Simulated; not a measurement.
# CeKS2, PBE: a self-consistent calculation at fixed positions

Program: an electronic-structure code (development build), plane waves with its own PAW datasets. The cell is a known structure type with other elements put in, then strained and with its atoms displaced. It was generated, and needn't be a real material.

## Input

Lengths are in Å, energies in eV and positions fractional. Keys for the starting density, mixing and convergence are left out.

```yaml
crystal:
  lattice:
    - [3.991616, -0.064014, 0.008739]
    - [-2.051246, 3.491243, 0.027467]
    - [0.05281, -2.239474, 7.264854]
  atoms:
    - { symbol: Ce, position: [0.49715, 0.000647, 0.507937] }
    - { symbol: K, position: [0.002371, 0.995441, 0.00048] }
    - { symbol: S, position: [0.225983, 0.457369, 0.708515] }
    - { symbol: S, position: [0.76704, 0.537123, 0.295972] }
kpoints:
  mp_grid: { grid: [5, 5, 3], shift: [0.0, 0.5, 0.5] }
magnetization:
  spin_polarized: false
scf:
  occupations: { method: fermi_dirac }
  lower_state_search: "off"
hamiltonian:
  pseudopotentials: { kind: paw }
  xc: pbe
basis:
  ecutwfc: 420
```

## Result

- Free energy: -9924.4610 eV per cell, -2481.1153 eV per atom (its zero depends on the PAW datasets)
- Energy extrapolated to zero smearing: -9924.3266 eV per cell
- Valence electrons: 33
- k-points at the start of the run: 38
- Spin: not polarised

Electrons near each atom are the smooth valence density's integral over a sphere (radii in Å: Ce 1.40, K 1.40, S 1.32). The spheres may overlap, only waves up to 11 Å⁻¹ are summed, and the values aren't ionic charges.

| Atom | Electrons |
|---|---|
| Ce 1 | 9.42 |
| K 2 | 7.88 |
| S 3 | 5.46 |
| S 4 | 5.43 |

Long-wave Fourier components of the smooth valence density, as its integral over the cell times exp(-iG·r), in electrons:

| h k l | d, Å | Re | Im |
|---|---|---|---|
| 0 0 1 | 7.285 | -4.93 | 0.50 |
| 0 0 2 | 3.643 | 5.82 | -0.48 |
| 1 -1 0 | 3.464 | 0.85 | -0.37 |
| 0 1 -1 | 3.405 | 0.26 | -0.07 |
| 1 0 0 | 3.375 | 0.98 | -0.16 |
| 1 -1 1 | 3.333 | 4.63 | -0.35 |
| 0 1 0 | 3.314 | 4.75 | 0.03 |
| 1 0 -1 | 3.242 | 4.56 | 0.07 |
| 1 -1 -1 | 2.957 | 14.3 | 0.21 |
| 1 0 1 | 2.909 | 14.0 | -0.19 |
| 0 1 -2 | 2.898 | 14.1 | 0.81 |
| 0 1 1 | 2.736 | 3.00 | 0.33 |
| 1 -1 2 | 2.728 | 2.62 | 0.02 |
| 1 0 -2 | 2.671 | 2.57 | -0.39 |

This state isn't known to be the ground state.
